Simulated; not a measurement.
# In2O6Ga2, r2SCAN: a self-consistent calculation at fixed positions

Program: an electronic-structure code (development build), plane waves with its own PAW datasets. The cell is a known structure type with other elements put in, at an estimated volume. It was generated, and needn't be a real material.

## Input

Lengths are in Å, energies in eV and positions fractional. Keys for the starting density, mixing and convergence are left out.

```yaml
crystal:
  lattice:
    - [2.601253, 4.505496, 0.0]
    - [-2.601253, 4.505496, 0.0]
    - [-2.601253, 1.501829, 5.552417]
  atoms:
    - { symbol: In, position: [0.0, 0.0, 0.0] }
    - { symbol: In, position: [0.5, 0.0, 0.5] }
    - { symbol: O, position: [0.9638, 0.7862, 0.75] }
    - { symbol: O, position: [0.25, 0.2138, 0.75] }
    - { symbol: O, position: [0.5362, 0.5, 0.75] }
    - { symbol: O, position: [0.0362, 0.2138, 0.25] }
    - { symbol: O, position: [0.75, 0.7862, 0.25] }
    - { symbol: O, position: [0.4638, 0.5, 0.25] }
    - { symbol: Ga, position: [0.25, 0.5, 0.75] }
    - { symbol: Ga, position: [0.75, 0.5, 0.25] }
kpoints:
  mp_grid: { grid: [4, 5, 3], shift: [0.0, 0.0, 0.0] }
magnetization:
  spin_polarized: false
scf:
  occupations: { method: tetrahedron }
  lower_state_search: "off"
hamiltonian:
  pseudopotentials: { kind: paw }
  xc: r2scan
basis:
  ecutwfc: 500
```

## Result

- Free energy: -22205.2926 eV per cell, -2220.5293 eV per atom (its zero depends on the PAW datasets)
- Valence electrons: 88
- k-points at the start of the run: 31
- Spin: not polarised

Electrons near each atom are the smooth valence density's integral over a sphere (radii in Å: In 1.40, O 0.95, Ga 1.40). The spheres may overlap, only waves up to 11 Å⁻¹ are summed, and the values aren't ionic charges.

| Atom | Electrons |
|---|---|
| In 1 | 11.16 |
| In 2 | 11.16 |
| O 3 | 5.99 |
| O 4 | 5.99 |
| O 5 | 5.99 |
| O 6 | 5.99 |
| O 7 | 5.99 |
| O 8 | 5.99 |
| Ga 9 | 17.11 |
| Ga 10 | 17.11 |

Long-wave Fourier components of the smooth valence density, as the integral over the cell of the density times exp(-iG·r), in electrons:

| h k l | d, Å | Re | Im |
|---|---|---|---|
| 0 1 0 | 3.963 | -7.90 | 0.00 |
| 1 0 -1 | 3.963 | -7.90 | 0.00 |
| 1 1 1 | 3.963 | -7.90 | 0.00 |
| 0 1 2 | 3.058 | 38.3 | 0.00 |
| 1 0 1 | 3.058 | 38.3 | 0.00 |
| 1 1 -1 | 3.058 | 38.3 | 0.00 |
| 0 0 2 | 2.776 | -29.4 | 0.00 |
| 1 2 1 | 2.601 | 18.6 | 0.00 |
| 1 -1 -1 | 2.601 | 18.6 | 0.00 |
| 2 1 0 | 2.601 | 18.6 | 0.00 |
| 1 2 0 | 2.356 | -17.9 | 0.00 |
| 1 2 2 | 2.356 | 17.9 | 0.00 |
| 1 -1 0 | 2.356 | 17.9 | 0.00 |
| 1 -1 -2 | 2.356 | -17.9 | 0.00 |

This state isn't known to be the ground state.
